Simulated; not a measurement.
# O10Sr2CsTa3, r2SCAN: a self-consistent calculation at fixed positions

Program: an electronic-structure code (development build), plane waves with its own PAW datasets. The cell is a slab in vacuum. It was generated, and needn't be a real material.

## Input

Lengths are in Å, energies in eV and positions fractional. Keys for the starting density, mixing and convergence are left out.

```yaml
crystal:
  lattice:
    - [16.077739, 0.0, 0.0]
    - [-0.048334, -3.940919, 0.0]
    - [0.0, 0.0, 12.162541]
  atoms:
    - { symbol: O, position: [0.285307, 0.498307, 0.175082] }
    - { symbol: O, position: [0.259221, 0.988775, 0.016941] }
    - { symbol: O, position: [0.744616, 0.508023, 0.023766] }
    - { symbol: O, position: [0.775936, 0.996155, 0.174997] }
    - { symbol: Sr, position: [0.154791, 0.517683, 0.045803] }
    - { symbol: Sr, position: [0.881521, 0.493547, 0.141356] }
    - { symbol: O, position: [0.42434, 0.004307, 0.125192] }
    - { symbol: O, position: [0.61833, 0.003677, 0.070594] }
    - { symbol: Cs, position: [0.552709, 0.505807, 0.248106] }
    - { symbol: Ta, position: [0.311893, 0.013375, 0.165077] }
    - { symbol: Ta, position: [0.725647, 0.998038, 0.030897] }
    - { symbol: O, position: [0.168579, 0.995013, 0.213153] }
    - { symbol: O, position: [0.927864, 0.982871, 0.289904] }
    - { symbol: O, position: [0.049045, 0.506109, 0.252687] }
    - { symbol: O, position: [0.017191, 0.998403, 0.091334] }
    - { symbol: Ta, position: [0.044769, 0.001808, 0.252474] }
kpoints:
  mp_grid: { grid: [2, 5, 1], shift: [0.0, 0.0, 0.0] }
magnetization:
  spin_polarized: false
scf:
  occupations: { method: methfessel_paxton, width: 0.0182 }
  lower_state_search: "off"
hamiltonian:
  pseudopotentials: { kind: paw }
  xc: r2scan
basis:
  ecutwfc: 500
```

## Result

- Free energy: -48328.0711 eV per cell, -3020.5044 eV per atom (its zero depends on the PAW datasets)
- Energy extrapolated to zero smearing: -48328.0711 eV per cell
- Valence electrons: 128
- k-points at the start of the run: 6
- Spin: not polarised

Electrons near each atom are the smooth valence density's integral over a sphere (radii in Å: O 0.95, Sr 1.40, Cs 1.40, Ta 1.40). The spheres may overlap, only waves up to 11 Å⁻¹ are summed, and the values aren't ionic charges.

| Atom | Electrons |
|---|---|
| O 1 | 5.76 |
| O 2 | 5.63 |
| O 3 | 5.79 |
| O 4 | 5.63 |
| Sr 5 | 7.97 |
| Sr 6 | 7.97 |
| O 7 | 5.64 |
| O 8 | 5.68 |
| Cs 9 | 6.67 |
| Ta 10 | 11.51 |
| Ta 11 | 11.93 |
| O 12 | 5.67 |
| O 13 | 5.66 |
| O 14 | 5.81 |
| O 15 | 5.62 |
| Ta 16 | 11.65 |

Long-wave Fourier components of the smooth valence density, as its integral over the cell times exp(-iG·r), in electrons:

| h k l | d, Å | Re | Im |
|---|---|---|---|
| 1 0 0 | 16.076 | 19.2 | -5.24 |
| 0 0 1 | 12.162 | 64.7 | -83.3 |
| 1 0 1 | 9.700 | -9.65 | -15.7 |
| 1 0 -1 | 9.700 | 9.87 | 19.2 |
| 2 0 0 | 8.038 | -13.4 | -6.63 |
| 2 0 1 | 6.706 | -26.4 | -9.83 |
| 2 0 -1 | 6.706 | -26.9 | 1.11 |
| 0 0 2 | 6.081 | -13.1 | -52.6 |
| 1 0 2 | 5.688 | -19.9 | 15.8 |
| 1 0 -2 | 5.688 | -8.42 | 12.6 |
| 3 0 0 | 5.359 | 14.3 | -5.14 |
| 3 0 1 | 4.904 | 7.00 | -16.9 |
| 3 0 -1 | 4.904 | 6.10 | 2.30 |
| 2 0 2 | 4.850 | -20.5 | 9.20 |

This state isn't known to be the ground state.
